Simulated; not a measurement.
# O6Br2Pb2K4, PBE: a self-consistent calculation at fixed positions

Program: an electronic-structure code (development build), plane waves with its own PAW datasets. The cell is a slab in vacuum. It was generated, and needn't be a real material.

## Input

Lengths are in Å, energies in eV and positions fractional. Keys for the starting density, mixing and convergence are left out.

```yaml
crystal:
  lattice:
    - [4.322844, 0.0, 0.0]
    - [1.278495, -16.178802, 0.0]
    - [0.0, 0.0, 15.421216]
  atoms:
    - { symbol: O, position: [0.734554, 0.218989, 0.200858] }
    - { symbol: O, position: [0.256589, 0.216157, 0.071366] }
    - { symbol: O, position: [0.254875, 0.786775, 0.066926] }
    - { symbol: O, position: [0.750499, 0.782972, 0.201953] }
    - { symbol: Br, position: [0.745735, 0.417011, 0.06236] }
    - { symbol: Br, position: [0.255647, 0.584032, 0.203124] }
    - { symbol: Pb, position: [0.743413, 0.194141, 0.06811] }
    - { symbol: Pb, position: [0.24668, 0.803971, 0.203732] }
    - { symbol: K, position: [0.251337, 0.326143, 0.207106] }
    - { symbol: K, position: [0.731846, 0.673398, 0.069033] }
    - { symbol: O, position: [0.728723, 0.066898, 0.060878] }
    - { symbol: O, position: [0.252092, 0.931657, 0.206893] }
    - { symbol: K, position: [0.236981, 0.091879, 0.196593] }
    - { symbol: K, position: [0.750765, 0.906725, 0.06451] }
kpoints:
  mp_grid: { grid: [4, 2, 1], shift: [0.5, 0.0, 0.0] }
magnetization:
  spin_polarized: false
scf:
  occupations: { method: fermi_dirac }
  lower_state_search: "off"
hamiltonian:
  pseudopotentials: { kind: paw }
  xc: pbe
basis:
  ecutwfc: 420
```

## Result

- Free energy: -38930.2321 eV per cell, -2780.7309 eV per atom (its zero depends on the PAW datasets)
- Energy extrapolated to zero smearing: -38929.9476 eV per cell
- Valence electrons: 114
- k-points at the start of the run: 4
- Spin: not polarised

Electrons near each atom are the smooth valence density's integral over a sphere (radii in Å: O 0.95, Br 1.40, Pb 1.40, K 1.40). The spheres may overlap, only waves up to 11 Å⁻¹ are summed, and the values aren't ionic charges.

| Atom | Electrons |
|---|---|
| O 1 | 5.50 |
| O 2 | 5.52 |
| O 3 | 5.48 |
| O 4 | 5.52 |
| Br 5 | 5.90 |
| Br 6 | 5.92 |
| Pb 7 | 12.15 |
| Pb 8 | 12.10 |
| K 9 | 7.83 |
| K 10 | 7.84 |
| O 11 | 5.47 |
| O 12 | 5.46 |
| K 13 | 7.84 |
| K 14 | 7.84 |

Long-wave Fourier components of the smooth valence density, as its integral over the cell times exp(-iG·r), in electrons:

| h k l | d, Å | Re | Im |
|---|---|---|---|
| 0 1 0 | 16.179 | 19.8 | 0.16 |
| 0 0 1 | 15.421 | 67.2 | -75.9 |
| 0 1 1 | 11.163 | 15.7 | -17.0 |
| 0 1 -1 | 11.163 | 8.64 | 9.17 |
| 0 2 0 | 8.089 | -29.3 | 0.15 |
| 0 0 2 | 7.711 | -8.28 | -67.8 |
| 0 2 1 | 7.164 | -13.7 | 16.4 |
| 0 2 -1 | 7.164 | -20.1 | -24.4 |
| 0 1 2 | 6.960 | -2.08 | -21.1 |
| 0 1 -2 | 6.960 | 0.39 | 4.13 |
| 0 2 2 | 5.581 | 1.19 | 9.72 |
| 0 2 -2 | 5.581 | 5.71 | -27.4 |
| 0 3 0 | 5.393 | -17.2 | 0.06 |
| 0 0 3 | 5.140 | -21.8 | -15.0 |

This state isn't known to be the ground state.
